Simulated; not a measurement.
# Na2Au4HSnGaCa, PBE: a self-consistent calculation at fixed positions

Program: an electronic-structure code (development build), plane waves with its own PAW datasets. The cell is a stack of two films. It was generated, and needn't be a real material.

## Input

Lengths are in Å, energies in eV and positions fractional. Keys for the starting density, mixing and convergence are left out.

```yaml
crystal:
  lattice:
    - [5.039482, -0.082551, 0.00772]
    - [1.484152, -4.993385, 0.053907]
    - [0.014047, -0.095683, 9.156215]
  atoms:
    - { symbol: Na, position: [0.090668, 0.328274, 0.306946] }
    - { symbol: Na, position: [0.416928, 0.658951, 0.441969] }
    - { symbol: Au, position: [0.589804, 0.821024, 0.099349] }
    - { symbol: Au, position: [0.583723, 0.329715, 0.106886] }
    - { symbol: Au, position: [0.757467, 0.989439, 0.375576] }
    - { symbol: Au, position: [0.090996, 0.827088, 0.101458] }
    - { symbol: H, position: [0.33191, 0.743381, 0.660847] }
    - { symbol: Sn, position: [0.327947, 0.267051, 0.916977] }
    - { symbol: Ga, position: [0.321054, 0.092877, 0.660357] }
    - { symbol: Ca, position: [0.829219, 0.710358, 0.787826] }
kpoints:
  mp_grid: { grid: [4, 4, 2], shift: [0.0, 0.0, 0.5] }
magnetization:
  spin_polarized: false
scf:
  occupations: { method: fermi_dirac }
  lower_state_search: "off"
hamiltonian:
  pseudopotentials: { kind: paw }
  xc: pbe
basis:
  ecutwfc: 420
```

## Result

- Free energy: -67209.4638 eV per cell, -6720.9464 eV per atom (its zero depends on the PAW datasets)
- Energy extrapolated to zero smearing: -67209.4079 eV per cell
- Valence electrons: 132
- k-points at the start of the run: 16
- Spin: not polarised

Electrons near each atom are the smooth valence density's integral over a sphere (radii in Å: Na 1.40, Au 1.40, H 0.66, Sn 1.40, Ga 1.40, Ca 1.40). The spheres may overlap, only waves up to 11 Å⁻¹ are summed, and the values aren't ionic charges.

| Atom | Electrons |
|---|---|
| Na 1 | 8.29 |
| Na 2 | 8.31 |
| Au 3 | 18.15 |
| Au 4 | 18.16 |
| Au 5 | 17.75 |
| Au 6 | 17.95 |
| H 7 | 0.63 |
| Sn 8 | 12.61 |
| Ga 9 | 11.95 |
| Ca 10 | 8.36 |

Long-wave Fourier components of the smooth valence density, as its integral over the cell times exp(-iG·r), in electrons:

| h k l | d, Å | Re | Im |
|---|---|---|---|
| 0 0 1 | 9.155 | 25.6 | -29.5 |
| 0 1 0 | 4.968 | 20.7 | 6.09 |
| 1 0 0 | 4.807 | -19.7 | 1.43 |
| 0 0 2 | 4.577 | 6.70 | -16.5 |
| 0 1 1 | 4.405 | 0.55 | -1.60 |
| 0 1 -1 | 4.329 | -13.7 | 6.27 |
| 1 0 -1 | 4.262 | -24.6 | -1.15 |
| 1 0 1 | 4.250 | 9.58 | -0.51 |
| 1 1 0 | 4.130 | -10.8 | 16.3 |
| 1 1 1 | 3.785 | 11.6 | -13.2 |
| 1 1 -1 | 3.744 | -8.21 | 28.4 |
| 0 1 2 | 3.402 | 10.4 | 0.21 |
| 0 1 -2 | 3.332 | -11.5 | 11.2 |
| 1 0 -2 | 3.320 | -8.22 | -15.5 |

This state isn't known to be the ground state.
